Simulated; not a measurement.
# Be18O17P, PBE: a self-consistent calculation at fixed positions

Program: an electronic-structure code (development build), plane waves with its own PAW datasets. The cell is a crystal's, with a point defect. It was generated, and needn't be a real material.

## Input

Lengths are in Å, energies in eV and positions fractional. Keys for the starting density, mixing and convergence are left out.

```yaml
crystal:
  lattice:
    - [8.07367728, 0.0, 0.0]
    - [-4.03683864, 6.99200963, 0.0]
    - [0.0, 0.0, 4.34632961]
  atoms:
    - { symbol: Be, position: [0.111111111, 0.888888889, 0.0] }
    - { symbol: Be, position: [0.111111111, 0.222222222, 0.0] }
    - { symbol: Be, position: [0.119309152, 0.559654576, 0.004463833] }
    - { symbol: Be, position: [0.444444444, 0.888888889, 0.0] }
    - { symbol: Be, position: [0.444444444, 0.222222222, 0.0] }
    - { symbol: Be, position: [0.444444444, 0.555555556, 0.0] }
    - { symbol: Be, position: [0.777777778, 0.888888889, 0.0] }
    - { symbol: Be, position: [0.773678758, 0.214024182, 0.004463833] }
    - { symbol: Be, position: [0.773678758, 0.559654576, 0.004463833] }
    - { symbol: Be, position: [0.222222222, 0.777777778, 0.5] }
    - { symbol: Be, position: [0.222222222, 0.111111111, 0.5] }
    - { symbol: Be, position: [0.222222222, 0.444444444, 0.5] }
    - { symbol: Be, position: [0.555555556, 0.777777778, 0.5] }
    - { symbol: Be, position: [0.555555556, 0.111111111, 0.5] }
    - { symbol: Be, position: [0.555555556, 0.444444444, 0.5] }
    - { symbol: Be, position: [0.888888889, 0.777777778, 0.5] }
    - { symbol: Be, position: [0.888888889, 0.111111111, 0.5] }
    - { symbol: Be, position: [0.888888889, 0.444444444, 0.486076726] }
    - { symbol: O, position: [0.111111111, 0.888888889, 0.379] }
    - { symbol: O, position: [0.111111111, 0.222222222, 0.379] }
    - { symbol: O, position: [0.111111111, 0.555555556, 0.379] }
    - { symbol: O, position: [0.444444444, 0.888888889, 0.379] }
    - { symbol: O, position: [0.444444444, 0.222222222, 0.379] }
    - { symbol: O, position: [0.444444444, 0.555555556, 0.379] }
    - { symbol: O, position: [0.777777778, 0.888888889, 0.379] }
    - { symbol: O, position: [0.777777778, 0.222222222, 0.379] }
    - { symbol: O, position: [0.777777778, 0.555555556, 0.379] }
    - { symbol: O, position: [0.222222222, 0.777777778, 0.879] }
    - { symbol: O, position: [0.222222222, 0.111111111, 0.879] }
    - { symbol: O, position: [0.222222222, 0.444444444, 0.879] }
    - { symbol: O, position: [0.555555556, 0.777777778, 0.879] }
    - { symbol: O, position: [0.555555556, 0.111111111, 0.879] }
    - { symbol: O, position: [0.555555556, 0.444444444, 0.879] }
    - { symbol: O, position: [0.888888889, 0.777777778, 0.879] }
    - { symbol: O, position: [0.888888889, 0.111111111, 0.879] }
    - { symbol: P, position: [0.888888889, 0.444444444, 0.879], spin: 1.0 }
kpoints:
  mp_grid: { grid: [3, 3, 4], shift: [0.0, 0.0, 0.5] }
magnetization:
  spin_polarized: true
scf:
  occupations: { method: gaussian, width: 0.0606 }
hamiltonian:
  pseudopotentials: { kind: paw }
  xc: pbe
basis:
  ecutwfc: 420
```

## Result

- Free energy: -12113.0792 eV per cell, -336.4744 eV per atom (its zero depends on the PAW datasets)
- Energy extrapolated to zero smearing: -12113.0724 eV per cell
- Valence electrons: 143
- k-points at the start of the run: 8
- Spin: collinear
- Total spin moment of the cell: about 1.0 μB

Electrons near each atom are the smooth valence density's integral over a sphere (radii in Å: Be 1.31, O 0.95, P 1.39). The spheres may overlap, only waves up to 11 Å⁻¹ are summed, and the values aren't ionic charges. The spin moments are the program's own, from other spheres that don't overlap.

| Atom | Electrons | Spin moment, μB |
|---|---|---|
| Be 1 | 4.51 | 0.00 |
| Be 2 | 4.51 | 0.00 |
| Be 3 | 4.83 | 0.02 |
| Be 4 | 4.52 | 0.00 |
| Be 5 | 4.51 | 0.00 |
| Be 6 | 4.52 | 0.00 |
| Be 7 | 4.52 | 0.00 |
| Be 8 | 4.83 | 0.02 |
| Be 9 | 4.83 | 0.02 |
| Be 10 | 4.51 | 0.00 |
| Be 11 | 4.52 | 0.00 |
| Be 12 | 4.51 | 0.00 |
| Be 13 | 4.52 | 0.00 |
| Be 14 | 4.51 | 0.00 |
| Be 15 | 4.51 | 0.00 |
| Be 16 | 4.51 | 0.00 |
| Be 17 | 4.51 | 0.00 |
| Be 18 | 4.83 | 0.03 |
| O 19 | 5.95 | 0.00 |
| O 20 | 5.95 | 0.00 |
| O 21 | 5.94 | 0.04 |
| O 22 | 5.95 | 0.00 |
| O 23 | 5.95 | 0.00 |
| O 24 | 5.95 | 0.00 |
| O 25 | 5.95 | 0.00 |
| O 26 | 5.94 | 0.04 |
| O 27 | 5.94 | 0.04 |
| O 28 | 5.95 | 0.02 |
| O 29 | 5.95 | 0.00 |
| O 30 | 5.95 | 0.02 |
| O 31 | 5.95 | 0.00 |
| O 32 | 5.95 | 0.02 |
| O 33 | 5.95 | 0.02 |
| O 34 | 5.95 | 0.02 |
| O 35 | 5.95 | 0.02 |
| P 36 | 5.93 | 0.14 |

Long-wave Fourier components of the smooth valence density, as its integral over the cell times exp(-iG·r), in electrons:

| h k l | d, Å | Re | Im |
|---|---|---|---|
| 0 1 0 | 6.992 | 1.38 | 0.55 |
| 1 0 0 | 6.992 | -1.16 | -0.92 |
| 1 -1 0 | 6.992 | 1.38 | 0.55 |
| 0 0 1 | 4.346 | -1.30 | -1.48 |
| 1 1 0 | 4.037 | 1.04 | 1.81 |
| 1 -2 0 | 4.037 | -2.09 | 0.00 |
| 2 -1 0 | 4.037 | 1.04 | 1.81 |
| 0 1 1 | 3.691 | 0.92 | 2.05 |
| 0 1 -1 | 3.691 | 2.00 | -0.91 |
| 1 0 1 | 3.691 | -0.21 | -2.19 |
| 1 0 -1 | 3.691 | -2.24 | 0.23 |
| 1 -1 1 | 3.691 | 0.92 | 2.05 |
| 1 -1 -1 | 3.691 | 2.00 | -0.91 |
| 0 2 0 | 3.496 | -1.68 | -1.57 |

This state isn't known to be the ground state.
